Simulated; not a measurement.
# Pt4C2, PBE: a self-consistent calculation at fixed positions

Program: an electronic-structure code (development build), plane waves with its own PAW datasets. The cell is a known structure type with other elements put in, at an estimated volume. It was generated, and needn't be a real material.

## Input

Lengths are in Å, energies in eV and positions fractional. Keys for the starting density, mixing and convergence are left out.

```yaml
crystal:
  lattice:
    - [0.0, 4.162884, 0.0]
    - [4.162884, 0.0, 0.0]
    - [2.081442, 2.081442, -3.964652]
  atoms:
    - { symbol: Pt, position: [0.258, 0.258, 0.484] }
    - { symbol: Pt, position: [0.008, 0.508, 0.984] }
    - { symbol: Pt, position: [0.492, 0.992, 0.016] }
    - { symbol: Pt, position: [0.742, 0.742, 0.516] }
    - { symbol: C, position: [0.0, 0.0, 0.0] }
    - { symbol: C, position: [0.75, 0.25, 0.5] }
kpoints:
  mp_grid: { grid: [5, 5, 5], shift: [0.0, 0.0, 0.5] }
magnetization:
  spin_polarized: false
scf:
  occupations: { method: fermi_dirac }
  lower_state_search: "off"
hamiltonian:
  pseudopotentials: { kind: paw }
  xc: pbe
basis:
  ecutwfc: 420
```

## Result

- Free energy: -50588.3822 eV per cell, -8431.3970 eV per atom (its zero depends on the PAW datasets)
- Energy extrapolated to zero smearing: -50588.3461 eV per cell
- Valence electrons: 80
- k-points at the start of the run: 18
- Spin: not polarised

Electrons near each atom are the smooth valence density's integral over a sphere (radii in Å: Pt 1.40, C 1.06). The spheres may overlap, only waves up to 11 Å⁻¹ are summed, and the values aren't ionic charges.

| Atom | Electrons |
|---|---|
| Pt 1 | 17.46 |
| Pt 2 | 17.46 |
| Pt 3 | 17.46 |
| Pt 4 | 17.46 |
| C 5 | 4.23 |
| C 6 | 4.23 |

Long-wave Fourier components of the smooth valence density, as its integral over the cell times exp(-iG·r), in electrons:

| h k l | d, Å | Re | Im |
|---|---|---|---|
| 0 1 0 | 3.686 | 1.44 | -1.44 |
| 0 1 1 | 3.686 | 1.44 | 1.44 |
| 1 0 0 | 3.686 | 1.44 | 1.44 |
| 1 0 1 | 3.686 | 1.44 | -1.44 |
| 1 1 0 | 2.363 | -29.6 | 0.00 |
| 1 1 2 | 2.363 | -29.6 | 0.00 |
| 1 -1 1 | 2.363 | -29.6 | 0.00 |
| 1 -1 -1 | 2.363 | -29.6 | 0.00 |
| 0 1 2 | 2.231 | 3.75 | -3.75 |
| 0 1 -1 | 2.231 | 3.75 | 3.75 |
| 1 0 2 | 2.231 | 3.75 | 3.75 |
| 1 0 -1 | 2.231 | 3.75 | -3.75 |
| 0 2 1 | 2.081 | 29.9 | 0.00 |
| 2 0 1 | 2.081 | 29.9 | 0.00 |

This state isn't known to be the ground state.
